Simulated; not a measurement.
# Ge2Ca4N2, PBE: a self-consistent calculation at fixed positions

Program: an electronic-structure code (development build), plane waves with its own PAW datasets. The cell is a known structure type with other elements put in, then strained and with its atoms displaced. It was generated, and needn't be a real material.

## Input

Lengths are in Å, energies in eV and positions fractional. Keys for the starting density, mixing and convergence are left out.

```yaml
crystal:
  lattice:
    - [3.498982, -0.12093, -0.066974]
    - [2.095368, -9.476541, 0.104055]
    - [0.094223, 0.067654, -4.892613]
  atoms:
    - { symbol: Ge, position: [0.046633, 0.928411, 0.80354] }
    - { symbol: Ge, position: [0.954156, 0.059596, 0.291651] }
    - { symbol: Ca, position: [0.226093, 0.564204, 0.695858] }
    - { symbol: Ca, position: [0.715973, 0.436505, 0.252104] }
    - { symbol: "N", position: [0.773133, 0.406118, 0.744691] }
    - { symbol: "N", position: [0.20431, 0.606321, 0.247606] }
    - { symbol: Ca, position: [0.36577, 0.240614, 0.752039] }
    - { symbol: Ca, position: [0.638926, 0.758784, 0.222084] }
kpoints:
  mp_grid: { grid: [5, 2, 4], shift: [0.5, 0.5, 0.0] }
magnetization:
  spin_polarized: false
scf:
  occupations: { method: cold, width: 0.2351 }
  lower_state_search: "off"
hamiltonian:
  pseudopotentials: { kind: paw }
  xc: pbe
basis:
  ecutwfc: 420
```

## Result

- Free energy: -16629.5852 eV per cell, -2078.6982 eV per atom (its zero depends on the PAW datasets)
- Energy extrapolated to zero smearing: -16629.5915 eV per cell
- Valence electrons: 78
- k-points at the start of the run: 20
- Spin: not polarised

Electrons near each atom are the smooth valence density's integral over a sphere (radii in Å: Ge 1.40, Ca 1.40, N 1.02). The spheres may overlap, only waves up to 11 Å⁻¹ are summed, and the values aren't ionic charges.

| Atom | Electrons |
|---|---|
| Ge 1 | 12.69 |
| Ge 2 | 12.69 |
| Ca 3 | 8.86 |
| Ca 4 | 8.83 |
| N 5 | 4.82 |
| N 6 | 4.87 |
| Ca 7 | 8.60 |
| Ca 8 | 8.71 |

Long-wave Fourier components of the smooth valence density, as its integral over the cell times exp(-iG·r), in electrons:

| h k l | d, Å | Re | Im |
|---|---|---|---|
| 0 1 0 | 9.395 | 0.53 | 1.29 |
| 0 0 1 | 4.888 | -0.48 | -0.60 |
| 0 2 0 | 4.698 | 14.4 | 0.86 |
| 0 1 -1 | 4.392 | -2.29 | 3.52 |
| 0 1 1 | 4.283 | 8.45 | 2.78 |
| 1 1 0 | 3.477 | 19.3 | 1.91 |
| 0 2 -1 | 3.440 | 9.41 | 6.94 |
| 1 0 0 | 3.388 | 13.0 | 0.13 |
| 0 2 1 | 3.337 | -14.3 | 4.84 |
| 1 2 0 | 3.147 | 8.37 | -0.35 |
| 0 3 0 | 3.132 | 2.31 | 0.48 |
| 1 -1 0 | 2.959 | 13.0 | -2.02 |
| 1 1 1 | 2.880 | -12.7 | -3.34 |
| 1 0 1 | 2.844 | 16.7 | 1.70 |

This state isn't known to be the ground state.
